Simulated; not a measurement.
# Co4As4, PBE: a self-consistent calculation at fixed positions

Program: an electronic-structure code (development build), plane waves with its own PAW datasets. The cell is disordered. It was generated, and needn't be a real material.

## Input

Lengths are in Å, energies in eV and positions fractional. Keys for the starting density, mixing and convergence are left out.

```yaml
crystal:
  lattice:
    - [5.881971, 0.728397, 0.292228]
    - [-0.04696, 4.400702, 0.233702]
    - [0.315139, -0.038689, 4.325761]
  atoms:
    - { symbol: Co, position: [0.423136, 0.581599, 0.114843] }
    - { symbol: Co, position: [0.820975, 0.599305, 0.820204] }
    - { symbol: Co, position: [0.653455, 0.273196, 0.481002] }
    - { symbol: Co, position: [0.922486, 0.830582, 0.288072] }
    - { symbol: As, position: [0.381345, 0.863095, 0.596914] }
    - { symbol: As, position: [0.582758, 0.059176, 0.002128] }
    - { symbol: As, position: [0.997781, 0.074031, 0.767317] }
    - { symbol: As, position: [0.09592, 0.303883, 0.265185] }
kpoints:
  mp_grid: { grid: [3, 4, 4], shift: [0.5, 0.5, 0.5] }
magnetization:
  spin_polarized: false
scf:
  occupations: { method: fermi_dirac }
  lower_state_search: "off"
hamiltonian:
  pseudopotentials: { kind: paw }
  xc: pbe
basis:
  ecutwfc: 420
```

## Result

- Free energy: -39926.1919 eV per cell, -4990.7740 eV per atom (its zero depends on the PAW datasets)
- Energy extrapolated to zero smearing: -39926.0085 eV per cell
- Valence electrons: 128
- k-points at the start of the run: 24
- Spin: not polarised

Electrons near each atom are the smooth valence density's integral over a sphere (radii in Å: Co 1.39, As 1.40). The spheres may overlap, only waves up to 11 Å⁻¹ are summed, and the values aren't ionic charges.

| Atom | Electrons |
|---|---|
| Co 1 | 16.89 |
| Co 2 | 16.88 |
| Co 3 | 16.89 |
| Co 4 | 16.98 |
| As 5 | 14.24 |
| As 6 | 14.50 |
| As 7 | 14.62 |
| As 8 | 14.30 |

Long-wave Fourier components of the smooth valence density, as the integral over the cell of the density times exp(-iG·r), in electrons:

| h k l | d, Å | Re | Im |
|---|---|---|---|
| 1 0 0 | 5.855 | 0.72 | 17.2 |
| 0 1 0 | 4.376 | 6.36 | 1.98 |
| 0 0 1 | 4.304 | 1.55 | -5.63 |
| 1 1 0 | 3.707 | 8.70 | -1.08 |
| 1 0 1 | 3.677 | -14.2 | 0.09 |
| 1 -1 0 | 3.333 | 2.11 | -0.22 |
| 1 0 -1 | 3.291 | 5.32 | 0.04 |
| 0 1 1 | 3.115 | -9.88 | 16.6 |
| 0 1 -1 | 3.024 | -4.39 | 0.06 |
| 1 1 1 | 2.957 | 11.0 | 1.88 |
| 2 0 0 | 2.928 | 21.0 | 11.0 |
| 1 -1 1 | 2.692 | 25.0 | 1.79 |
| 1 1 -1 | 2.681 | -31.6 | 6.84 |
| 1 -1 -1 | 2.582 | -2.83 | 22.0 |

This state isn't known to be the ground state. Spin polarisation was switched off, and a magnetic state may lie much lower.
